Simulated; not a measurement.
# TmV5, a composed functional: a self-consistent calculation at fixed positions

Program: an electronic-structure code (development build), plane waves with its own PAW datasets. The cell is a known structure type with other elements put in, at an estimated volume. It was generated, and needn't be a real material.

## Input

Lengths are in Å, energies in eV and positions fractional. Keys for the starting density, mixing and convergence are left out.

```yaml
crystal:
  lattice:
    - [0.0, 3.41769634, 3.41769634]
    - [3.41769634, 0.0, 3.41769634]
    - [3.41769634, 3.41769634, 0.0]
  atoms:
    - { symbol: Tm, position: [0.0, 0.0, 0.0] }
    - { symbol: V, position: [0.625, 0.625, 0.625] }
    - { symbol: V, position: [0.125, 0.625, 0.625] }
    - { symbol: V, position: [0.625, 0.625, 0.125] }
    - { symbol: V, position: [0.625, 0.125, 0.625] }
    - { symbol: V, position: [0.25, 0.25, 0.25] }
kpoints:
  mp_grid: { grid: [5, 5, 5], shift: [0.0, 0.0, 0.0] }
magnetization:
  spin_polarized: false
scf:
  occupations: { method: fermi_dirac, width: 0.0582 }
  lower_state_search: "off"
hamiltonian:
  pseudopotentials: { kind: paw }
  xc:
    exchange: { pbe: { weight: 1.0, kappa: 0.469, mu: 0.1373 } }
    correlation: pbesol
basis:
  ecutwfc: 420
```

## Result

- Free energy: -27242.3305 eV per cell, -4540.3884 eV per atom (its zero depends on the PAW datasets)
- Energy extrapolated to zero smearing: -27242.2233 eV per cell
- Valence electrons: 88
- k-points at the start of the run: 10
- Spin: not polarised

Electrons near each atom are the smooth valence density's integral over a sphere (radii in Å: Tm 1.40, V 1.40). The spheres may overlap, only waves up to 11 Å⁻¹ are summed, and the values aren't ionic charges.

| Atom | Electrons |
|---|---|
| Tm 1 | 21.51 |
| V 2 | 12.98 |
| V 3 | 12.98 |
| V 4 | 12.98 |
| V 5 | 12.98 |
| V 6 | 12.28 |

Long-wave Fourier components of the smooth valence density, as its integral over the cell times exp(-iG·r), in electrons:

| h k l | d, Å | Re | Im |
|---|---|---|---|
| 1 1 1 | 3.946 | 4.06 | -4.15 |
| 0 0 1 | 3.946 | 4.06 | 4.15 |
| 0 1 0 | 3.946 | 4.06 | 4.15 |
| 1 0 0 | 3.946 | 4.06 | 4.15 |
| 0 1 1 | 3.418 | 7.82 | 0.00 |
| 1 0 1 | 3.418 | 7.82 | 0.00 |
| 1 1 0 | 3.418 | 7.82 | 0.00 |
| 1 1 2 | 2.417 | 20.6 | 0.00 |
| 1 2 1 | 2.417 | 20.6 | 0.00 |
| 1 -1 0 | 2.417 | 20.6 | 0.00 |
| 2 1 1 | 2.417 | 20.6 | 0.00 |
| 0 1 -1 | 2.417 | 20.6 | 0.00 |
| 1 0 -1 | 2.417 | 20.6 | 0.00 |
| 1 2 2 | 2.061 | 20.2 | -14.1 |

This state isn't known to be the ground state.
